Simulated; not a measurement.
# Cr4Si2O8, PBE: a self-consistent calculation at fixed positions

Program: an electronic-structure code (development build), plane waves with its own PAW datasets. The cell matches entry 9006640 of the Crystallography Open Database, at 0.961 times its volume per atom.

## Input

Lengths are in Å, energies in eV and positions fractional. Keys for the starting density, mixing and convergence are left out.

```yaml
crystal:
  lattice:
    - [0.0, 5.50895399, 4.72917138]
    - [2.81267452, 0.0, 4.72917138]
    - [2.81267452, 5.50895399, 0.0]
  atoms:
    - { symbol: Cr, position: [0.48166, 0.48166, 0.76834], spin: 3.0 }
    - { symbol: Cr, position: [0.76834, 0.76834, 0.48166], spin: 3.0 }
    - { symbol: Cr, position: [0.51834, 0.51834, 0.23166], spin: 3.0 }
    - { symbol: Cr, position: [0.23166, 0.23166, 0.51834], spin: 3.0 }
    - { symbol: Si, position: [0.125, 0.125, 0.125] }
    - { symbol: Si, position: [0.875, 0.875, 0.875] }
    - { symbol: O, position: [0.32268, 0.13702, 0.7757] }
    - { symbol: O, position: [0.13702, 0.32268, 0.2646] }
    - { symbol: O, position: [0.2646, 0.7757, 0.13702] }
    - { symbol: O, position: [0.7757, 0.2646, 0.32268] }
    - { symbol: O, position: [0.67732, 0.86298, 0.2243] }
    - { symbol: O, position: [0.86298, 0.67732, 0.7354] }
    - { symbol: O, position: [0.7354, 0.2243, 0.86298] }
    - { symbol: O, position: [0.2243, 0.7354, 0.67732] }
kpoints:
  mp_grid: { grid: [4, 4, 4], shift: [0.5, 0.5, 0.0] }
magnetization:
  spin_polarized: true
scf:
  occupations: { method: gaussian, width: 0.0248 }
hamiltonian:
  pseudopotentials: { kind: paw }
  xc: pbe
basis:
  ecutwfc: 420
```

## Result

- Free energy: -19329.0103 eV per cell, -1380.6436 eV per atom (its zero depends on the PAW datasets)
- Energy extrapolated to zero smearing: -19329.0103 eV per cell
- Valence electrons: 112
- k-points at the start of the run: 32 (the crystal's symmetry wasn't imposed)
- Spin: collinear
- Total spin moment of the cell: about 0.0 μB

Electrons near each atom are the smooth valence density's integral over a sphere (radii in Å: Cr 1.40, Si 1.40, O 0.95). The spheres may overlap, only waves up to 11 Å⁻¹ are summed, and the values aren't ionic charges. The spin moments are the program's own, from other spheres that don't overlap.

| Atom | Electrons | Spin moment, μB |
|---|---|---|
| Cr 1 | 13.55 | -2.76 |
| Cr 2 | 13.55 | 2.76 |
| Cr 3 | 13.55 | 2.76 |
| Cr 4 | 13.55 | -2.76 |
| Si 5 | 7.71 | 0.00 |
| Si 6 | 7.71 | 0.00 |
| O 7 | 5.90 | -0.02 |
| O 8 | 5.90 | -0.02 |
| O 9 | 5.90 | 0.02 |
| O 10 | 5.90 | 0.02 |
| O 11 | 5.90 | 0.02 |
| O 12 | 5.90 | 0.02 |
| O 13 | 5.90 | -0.02 |
| O 14 | 5.90 | -0.02 |

Long-wave Fourier components of the smooth valence density, as its integral over the cell times exp(-iG·r), in electrons:

| h k l | d, Å | Re | Im |
|---|---|---|---|
| 0 0 1 | 4.427 | -14.1 | 0.00 |
| 0 1 0 | 4.427 | -14.1 | 0.00 |
| 1 0 0 | 4.427 | -14.1 | 0.00 |
| 1 1 1 | 4.427 | 14.1 | 0.00 |
| 0 1 -1 | 3.588 | -0.57 | 0.00 |
| 2 1 1 | 3.588 | 0.57 | 0.00 |
| 1 0 2 | 2.925 | 0.36 | 0.00 |
| 1 -1 1 | 2.925 | -0.36 | 0.00 |
| 2 0 1 | 2.925 | 0.36 | 0.00 |
| 2 1 2 | 2.925 | 0.36 | 0.00 |
| 2 0 2 | 2.755 | -26.0 | 0.00 |
| 1 1 -1 | 2.668 | 27.4 | 0.00 |
| 1 2 0 | 2.668 | -27.4 | 0.00 |
| 2 1 0 | 2.668 | -27.4 | 0.00 |

This state isn't known to be the ground state.
